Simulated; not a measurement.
# ON2H2, r2SCAN: a self-consistent calculation at fixed positions

Program: an electronic-structure code (development build), plane waves with its own PAW datasets. The system is an isolated atom, molecule or cluster in a periodic box.

## Input

Lengths are in Å, energies in eV and positions fractional. Keys for the starting density, mixing and convergence are left out.

```yaml
crystal:
  lattice:
    - [12.833727, 0.0, 0.0]
    - [0.0, 12.043512, 0.0]
    - [0.0, 0.0, 11.394227]
  atoms:
    - { symbol: O, position: [0.399086895, 0.574727673, 0.514811474] }
    - { symbol: "N", position: [0.458642715, 0.510781437, 0.449505919] }
    - { symbol: "N", position: [0.550243916, 0.472699766, 0.483485106] }
    - { symbol: H, position: [0.548810152, 0.425272327, 0.550494081] }
    - { symbol: H, position: [0.600913105, 0.541679824, 0.483820613] }
kpoints:
  mp_grid: { grid: [1, 1, 1], shift: [0.0, 0.0, 0.0] }
magnetization:
  spin_polarized: false
scf:
  occupations: { method: gaussian, width: 0.0177 }
  lower_state_search: "off"
hamiltonian:
  pseudopotentials: { kind: paw }
  xc: r2scan
basis:
  ecutwfc: 500
```

## Result

- Free energy: -1365.1580 eV per cell, -273.0316 eV per atom (its zero depends on the PAW datasets)
- Energy extrapolated to zero smearing: -1365.1580 eV per cell
- Valence electrons: 18
- k-points at the start of the run: 1
- Spin: not polarised

Electrons near each atom are the smooth valence density's integral over a sphere (radii in Å: O 0.95, N 1.02, H 0.66). The spheres may overlap, only waves up to 11 Å⁻¹ are summed, and the values aren't ionic charges.

| Atom | Electrons |
|---|---|
| O 1 | 5.71 |
| N 2 | 5.52 |
| N 3 | 5.75 |
| H 4 | 1.07 |
| H 5 | 0.87 |

Long-wave Fourier components of the smooth valence density, as its integral over the cell times exp(-iG·r), in electrons:

| h k l | d, Å | Re | Im |
|---|---|---|---|
| 1 0 0 | 12.834 | -15.8 | -2.56 |
| 0 1 0 | 12.043 | -16.7 | 2.01 |
| 0 0 1 | 11.394 | -17.1 | -1.38 |
| 1 1 0 | 8.782 | 16.6 | 0.71 |
| 1 -1 0 | 8.782 | 12.7 | 3.65 |
| 1 0 1 | 8.521 | 15.0 | 3.78 |
| 1 0 -1 | 8.521 | 14.9 | 1.07 |
| 0 1 1 | 8.277 | 15.6 | -0.55 |
| 0 1 -1 | 8.277 | 16.0 | -3.36 |
| 1 1 1 | 6.956 | -15.7 | -1.89 |
| 1 1 -1 | 6.956 | -15.9 | 0.62 |
| 1 -1 1 | 6.956 | -12.2 | -4.97 |
| 1 -1 -1 | 6.956 | -11.8 | -2.00 |
| 2 0 0 | 6.417 | 10.2 | 3.73 |

This state isn't known to be the ground state.
